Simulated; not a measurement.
# Na2Be2Y2, a composed functional: a self-consistent calculation at fixed positions

Program: an electronic-structure code (development build), plane waves with its own PAW datasets. The cell is a known structure type with other elements put in, at an estimated volume. It was generated, and needn't be a real material.

## Input

Lengths are in Å, energies in eV and positions fractional. Keys for the starting density, mixing and convergence are left out.

```yaml
crystal:
  lattice:
    - [3.94111, 0.0, 0.0]
    - [-1.970555, 3.413104, 0.0]
    - [0.0, 0.0, 9.231689]
  atoms:
    - { symbol: Na, position: [0.0, 0.0, 0.0] }
    - { symbol: Na, position: [0.0, 0.0, 0.5] }
    - { symbol: Be, position: [0.3333, 0.6667, 0.75] }
    - { symbol: Be, position: [0.6666, 0.3333, 0.25] }
    - { symbol: "Y", position: [0.3333, 0.6667, 0.25] }
    - { symbol: "Y", position: [0.6666, 0.3333, 0.75] }
kpoints:
  mp_grid: { grid: [4, 4, 1], shift: [0, 0, 0] }
magnetization:
  spin_polarized: false
scf:
  occupations: { method: fermi_dirac }
hamiltonian:
  pseudopotentials: { kind: paw }
  xc: { exchange: pbe, correlation: pbe, exx: { coeff: 0.205 } }
basis:
  ecutwfc: 420
```

## Result

The hybrid ran on the mesh above. Its free energy and density were then corrected to a 5×5×2 mesh, by adding the change that a PBE run showed between the two meshes.

- Free energy: -10852.9743 eV per cell, -1808.8291 eV per atom (its zero depends on the PAW datasets)
- Valence electrons: 44
- k-points at the start of the run: 7
- Spin: not polarised

Electrons near each atom are the smooth valence density's integral over a sphere (radii in Å: Na 1.40, Be 1.31, Y 1.40). The spheres may overlap, only waves up to 11 Å⁻¹ are summed, and the values aren't ionic charges.

| Atom | Electrons |
|---|---|
| Na 1 | 8.39 |
| Na 2 | 8.39 |
| Be 3 | 2.21 |
| Be 4 | 2.21 |
| Y 5 | 9.14 |
| Y 6 | 9.14 |

Long-wave Fourier components of the smooth valence density, as its integral over the cell times exp(-iG·r), in electrons:

| h k l | d, Å | Re | Im |
|---|---|---|---|
| 0 0 2 | 4.616 | -2.78 | 0.00 |
| 0 1 0 | 3.413 | 7.34 | 0.00 |
| 1 0 0 | 3.413 | 7.34 | 0.00 |
| 1 -1 0 | 3.413 | 7.34 | 0.00 |
| 0 1 1 | 3.201 | 8.21 | 0.00 |
| 0 1 -1 | 3.201 | -8.21 | 0.00 |
| 1 0 1 | 3.201 | -8.21 | 0.00 |
| 1 0 -1 | 3.201 | 8.21 | 0.00 |
| 1 -1 1 | 3.201 | 8.21 | 0.00 |
| 1 -1 -1 | 3.201 | -8.21 | 0.00 |
| 0 1 2 | 2.744 | 17.8 | 0.00 |
| 0 1 -2 | 2.744 | 17.8 | 0.00 |
| 1 0 2 | 2.744 | 17.8 | 0.00 |
| 1 0 -2 | 2.744 | 17.8 | 0.00 |

This state isn't known to be the ground state.
